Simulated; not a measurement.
# O6W2, r2SCAN +U: a self-consistent calculation at fixed positions

Program: an electronic-structure code (development build), plane waves with its own PAW datasets. The cell is strained, with displaced atoms. It was generated, and needn't be a real material.

## Input

Lengths are in Å, energies in eV and positions fractional. Keys for the starting density, mixing and convergence are left out.

```yaml
crystal:
  lattice:
    - [5.7197438, 0.00729576, 0.0051958]
    - [0.00729576, 5.70581452, 0.01002437]
    - [0.00350095, 0.00675446, 3.84102916]
  atoms:
    - { symbol: O, position: [0.2523593, 0.24806287, 0.48258085] }
    - { symbol: O, position: [0.74884503, 0.75280972, 0.52078506] }
    - { symbol: W, position: [0.24849814, 0.2484678, 0.92920618], spin: 1.0 }
    - { symbol: W, position: [0.75163011, 0.7484601, 0.07568089], spin: 1.0 }
    - { symbol: O, position: [0.00052037, 0.00100673, 0.00302753] }
    - { symbol: O, position: [0.50166043, 0.9984211, 0.00365341] }
    - { symbol: O, position: [0.50055708, 0.49760364, 0.9948064] }
    - { symbol: O, position: [0.00242928, 0.49644072, 0.00722582] }
kpoints:
  mp_grid: { grid: [3, 3, 5], shift: [0.0, 0.0, 0.5] }
magnetization:
  spin_polarized: true
scf:
  occupations: { method: gaussian, width: 0.0385 }
  lower_state_search: "off"
hamiltonian:
  pseudopotentials: { kind: paw }
  xc: r2scan
  hubbard:
    projectors: all-electron-ortho-atomic
    sites:
      - { l: p, u_eff: 4.56, site: 0 }
      - { l: p, u_eff: 4.56, site: 1 }
      - { l: d, u_eff: 2.11, site: 2 }
      - { l: d, u_eff: 2.11, site: 3 }
      - { l: p, u_eff: 4.56, site: 4 }
      - { l: p, u_eff: 4.56, site: 5 }
      - { l: p, u_eff: 4.56, site: 6 }
      - { l: p, u_eff: 4.56, site: 7 }
    double_counting: amf
basis:
  ecutwfc: 500
```

## Result

- Free energy: -24206.7416 eV per cell, -3025.8427 eV per atom (its zero depends on the PAW datasets)
- Energy extrapolated to zero smearing: -24206.7416 eV per cell
- Valence electrons: 64
- k-points at the start of the run: 23
- Spin: collinear, with every site's spin moment under 0.01 μB

Electrons near each atom are the smooth valence density's integral over a sphere (radii in Å: O 0.95, W 1.40). The spheres may overlap, only waves up to 11 Å⁻¹ are summed, and the values aren't ionic charges.

| Atom | Electrons |
|---|---|
| O 1 | 5.87 |
| O 2 | 5.87 |
| W 3 | 12.97 |
| W 4 | 12.94 |
| O 5 | 5.67 |
| O 6 | 5.66 |
| O 7 | 5.66 |
| O 8 | 5.67 |

Long-wave Fourier components of the smooth valence density, as the integral over the cell of the density times exp(-iG·r), in electrons:

| h k l | d, Å | Re | Im |
|---|---|---|---|
| 1 0 0 | 5.720 | 0.08 | -0.03 |
| 0 1 0 | 5.706 | 0.17 | -0.20 |
| 1 1 0 | 4.045 | -28.3 | -0.13 |
| 1 -1 0 | 4.034 | 28.3 | 0.04 |
| 0 0 1 | 3.841 | 25.9 | -0.41 |
| 0 1 1 | 3.192 | 5.50 | -0.31 |
| 1 0 1 | 3.191 | 5.86 | -0.46 |
| 1 0 -1 | 3.186 | -5.39 | 0.23 |
| 0 1 -1 | 3.181 | -5.75 | -0.17 |
| 2 0 0 | 2.860 | -4.60 | -0.22 |
| 0 2 0 | 2.853 | -4.58 | 0.15 |
| 1 1 1 | 2.791 | -3.06 | 0.25 |
| 1 -1 -1 | 2.784 | 3.16 | -0.18 |
| 1 -1 1 | 2.780 | 3.02 | 0.34 |

This state isn't known to be the ground state.
